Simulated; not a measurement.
# NMnBa2Ge2, PBE: a self-consistent calculation at fixed positions

Program: an electronic-structure code (development build), plane waves with its own PAW datasets. The cell is a crystal's, with a point defect. It was generated, and needn't be a real material.

## Input

Lengths are in Å, energies in eV and positions fractional. Keys for the starting density, mixing and convergence are left out.

```yaml
crystal:
  lattice:
    - [4.446336, -0.048651, -0.009942]
    - [-0.048651, 4.247004, -0.001113]
    - [-0.017497, -0.001959, 7.727506]
  atoms:
    - { symbol: "N", position: [0.025613, 0.968351, 0.022745] }
    - { symbol: Mn, position: [0.529051, 0.545952, 0.004023] }
    - { symbol: Ba, position: [0.428288, 0.954128, 0.635333] }
    - { symbol: Ba, position: [0.990497, 0.474241, 0.334085] }
    - { symbol: Ge, position: [0.529056, 0.976134, 0.177129] }
    - { symbol: Ge, position: [0.979103, 0.498083, 0.794658] }
kpoints:
  mp_grid: { grid: [4, 4, 3], shift: [0.5, 0.0, 0.5] }
magnetization:
  spin_polarized: false
scf:
  occupations: { method: gaussian, width: 0.0949 }
  lower_state_search: "off"
hamiltonian:
  pseudopotentials: { kind: paw }
  xc: pbe
total_charge: -2
basis:
  ecutwfc: 420
```

## Result

- Free energy: -24748.4579 eV per cell, -4124.7430 eV per atom (its zero depends on the PAW datasets)
- Energy extrapolated to zero smearing: -24748.4435 eV per cell
- Valence electrons: 70
- k-points at the start of the run: 24
- Spin: not polarised

Electrons near each atom are the smooth valence density's integral over a sphere (radii in Å: N 1.02, Mn 1.40, Ba 1.40, Ge 1.40). The spheres may overlap, only waves up to 11 Å⁻¹ are summed, and the values aren't ionic charges.

| Atom | Electrons |
|---|---|
| N 1 | 4.40 |
| Mn 2 | 14.49 |
| Ba 3 | 7.59 |
| Ba 4 | 7.60 |
| Ge 5 | 13.13 |
| Ge 6 | 12.93 |

Long-wave Fourier components of the smooth valence density, as its integral over the cell times exp(-iG·r), in electrons:

| h k l | d, Å | Re | Im |
|---|---|---|---|
| 0 0 1 | 7.727 | 18.6 | -1.11 |
| 1 0 0 | 4.446 | -7.51 | 3.09 |
| 0 1 0 | 4.246 | -8.09 | 6.59 |
| 0 0 2 | 3.864 | -3.60 | -5.25 |
| 1 0 -1 | 3.861 | -11.5 | -8.17 |
| 1 0 1 | 3.846 | -6.86 | 16.3 |
| 0 1 -1 | 3.722 | -6.44 | 17.0 |
| 0 1 1 | 3.720 | -6.32 | -8.47 |
| 1 -1 0 | 3.106 | -12.4 | 1.78 |
| 1 1 0 | 3.037 | -12.5 | -8.82 |
| 1 0 -2 | 2.923 | -9.44 | -18.3 |
| 1 0 2 | 2.910 | -11.2 | 16.9 |
| 1 -1 -1 | 2.884 | 5.90 | 2.48 |
| 1 -1 1 | 2.879 | 14.6 | -0.13 |

This state isn't known to be the ground state.
